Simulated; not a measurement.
# PLiS4Zn, revPBE: a self-consistent calculation at fixed positions

Program: an electronic-structure code (development build), plane waves with its own PAW datasets. The cell is a known structure type with other elements put in, at an estimated volume, with no exact symmetry. It was generated, and needn't be a real material.

## Input

Lengths are in Å, energies in eV and positions fractional. Keys for the starting density, mixing and convergence are left out.

```yaml
crystal:
  lattice:
    - [-0.00709611, 5.57928305, 0.0087149]
    - [5.58970602, -0.00709611, -0.00259681]
    - [2.7933215, 2.7793247, -4.33555311]
  atoms:
    - { symbol: P, position: [0.733831, 0.253556, 0.469464] }
    - { symbol: Li, position: [0.527374, 0.510749, 0.971528] }
    - { symbol: S, position: [0.4161, 0.9506, 0.725972] }
    - { symbol: S, position: [0.103878, 0.146176, 0.232897] }
    - { symbol: S, position: [0.865961, 0.332741, 0.755591] }
    - { symbol: S, position: [0.649868, 0.575761, 0.255604] }
    - { symbol: Zn, position: [0.009213, 0.009054, 0.993943] }
kpoints:
  mp_grid: { grid: [4, 4, 4], shift: [0.0, 0.5, 0.5] }
magnetization:
  spin_polarized: false
scf:
  occupations: { method: fermi_dirac, width: 0.0785 }
  lower_state_search: "off"
hamiltonian:
  pseudopotentials: { kind: paw }
  xc: revpbe
basis:
  ecutwfc: 420
```

## Result

- Free energy: -7906.7279 eV per cell, -1129.5326 eV per atom (its zero depends on the PAW datasets)
- Energy extrapolated to zero smearing: -7906.7279 eV per cell
- Valence electrons: 44
- k-points at the start of the run: 32
- Spin: not polarised

Electrons near each atom are the smooth valence density's integral over a sphere (radii in Å: P 1.39, Li 1.40, S 1.32, Zn 1.40). The spheres may overlap, only waves up to 11 Å⁻¹ are summed, and the values aren't ionic charges.

| Atom | Electrons |
|---|---|
| P 1 | 5.95 |
| Li 2 | 3.14 |
| S 3 | 5.87 |
| S 4 | 5.52 |
| S 5 | 5.46 |
| S 6 | 5.76 |
| Zn 7 | 11.94 |

Long-wave Fourier components of the smooth valence density, as the integral over the cell of the density times exp(-iG·r), in electrons:

| h k l | d, Å | Re | Im |
|---|---|---|---|
| 0 1 1 | 4.701 | 8.00 | 4.90 |
| 1 0 0 | 4.700 | 7.54 | 4.83 |
| 0 1 0 | 4.697 | 8.40 | -7.49 |
| 1 0 1 | 4.686 | 9.53 | -4.75 |
| 0 0 1 | 4.339 | 8.91 | 0.27 |
| 1 -1 0 | 3.954 | 8.65 | -1.31 |
| 1 1 1 | 3.944 | 8.40 | -3.44 |
| 1 -1 -1 | 2.926 | 12.6 | 8.99 |
| 1 1 0 | 2.921 | 11.0 | -10.4 |
| 1 -1 1 | 2.918 | 11.5 | -8.41 |
| 1 1 2 | 2.916 | 11.2 | 10.4 |
| 0 2 1 | 2.795 | 3.41 | -0.71 |
| 2 0 1 | 2.790 | 2.29 | 0.28 |
| 1 0 -1 | 2.571 | 6.49 | -0.27 |

This state isn't known to be the ground state.
